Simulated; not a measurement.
# Zr2Se2Ge, a composed functional: a self-consistent calculation at fixed positions

Program: an electronic-structure code (development build), plane waves with its own PAW datasets. The cell is a crystal's, with a point defect. It was generated, and needn't be a real material.

## Input

Lengths are in Å, energies in eV and positions fractional. Keys for the starting density, mixing and convergence are left out.

```yaml
crystal:
  lattice:
    - [0.004531, 3.824512, 0.011916]
    - [3.768643, 0.004531, 0.039874]
    - [1.800553, 1.888811, -8.212972]
  atoms:
    - { symbol: Zr, position: [0.135697, 0.143767, 0.72898] }
    - { symbol: Zr, position: [0.843441, 0.793039, 0.260729] }
    - { symbol: Se, position: [0.301667, 0.381664, 0.333055] }
    - { symbol: Se, position: [0.666234, 0.660149, 0.620874] }
    - { symbol: Ge, position: [0.054376, 0.529878, 0.976198] }
kpoints:
  mp_grid: { grid: [5, 5, 3], shift: [0.5, 0.0, 0.0] }
magnetization:
  spin_polarized: false
scf:
  occupations: { method: cold, width: 0.0426 }
  lower_state_search: "off"
hamiltonian:
  pseudopotentials: { kind: paw }
  xc:
    exchange: { pbe: { weight: 1.0, kappa: 1.227, mu: 0.1106 } }
    correlation: pbe
basis:
  ecutwfc: 420
```

## Result

- Free energy: -23296.2172 eV per cell, -4659.2434 eV per atom (its zero depends on the PAW datasets)
- Energy extrapolated to zero smearing: -23296.2171 eV per cell
- Valence electrons: 70
- k-points at the start of the run: 38
- Spin: not polarised

Electrons near each atom are the smooth valence density's integral over a sphere (radii in Å: Zr 1.40, Se 1.40, Ge 1.40). The spheres may overlap, only waves up to 11 Å⁻¹ are summed, and the values aren't ionic charges.

| Atom | Electrons |
|---|---|
| Zr 1 | 9.92 |
| Zr 2 | 10.09 |
| Se 3 | 15.26 |
| Se 4 | 15.10 |
| Ge 5 | 12.81 |

Long-wave Fourier components of the smooth valence density, as its integral over the cell times exp(-iG·r), in electrons:

| h k l | d, Å | Re | Im |
|---|---|---|---|
| 0 0 1 | 8.237 | -7.47 | -0.78 |
| 0 0 2 | 4.119 | -10.4 | 0.65 |
| 1 0 0 | 3.731 | 8.99 | -4.08 |
| 1 0 1 | 3.720 | 10.3 | -3.77 |
| 0 1 0 | 3.690 | -19.8 | 5.43 |
| 0 1 1 | 3.656 | -3.87 | 3.14 |
| 1 0 -1 | 3.147 | 20.0 | -5.99 |
| 0 1 -1 | 3.138 | 0.94 | -4.84 |
| 1 0 2 | 3.129 | 21.0 | 6.79 |
| 0 1 2 | 3.077 | 2.86 | 0.10 |
| 0 0 3 | 2.746 | 28.2 | 12.1 |
| 1 1 1 | 2.687 | 20.3 | 8.37 |
| 1 -1 0 | 2.681 | 19.8 | 4.45 |
| 1 1 0 | 2.569 | -20.1 | 3.62 |

This state isn't known to be the ground state.
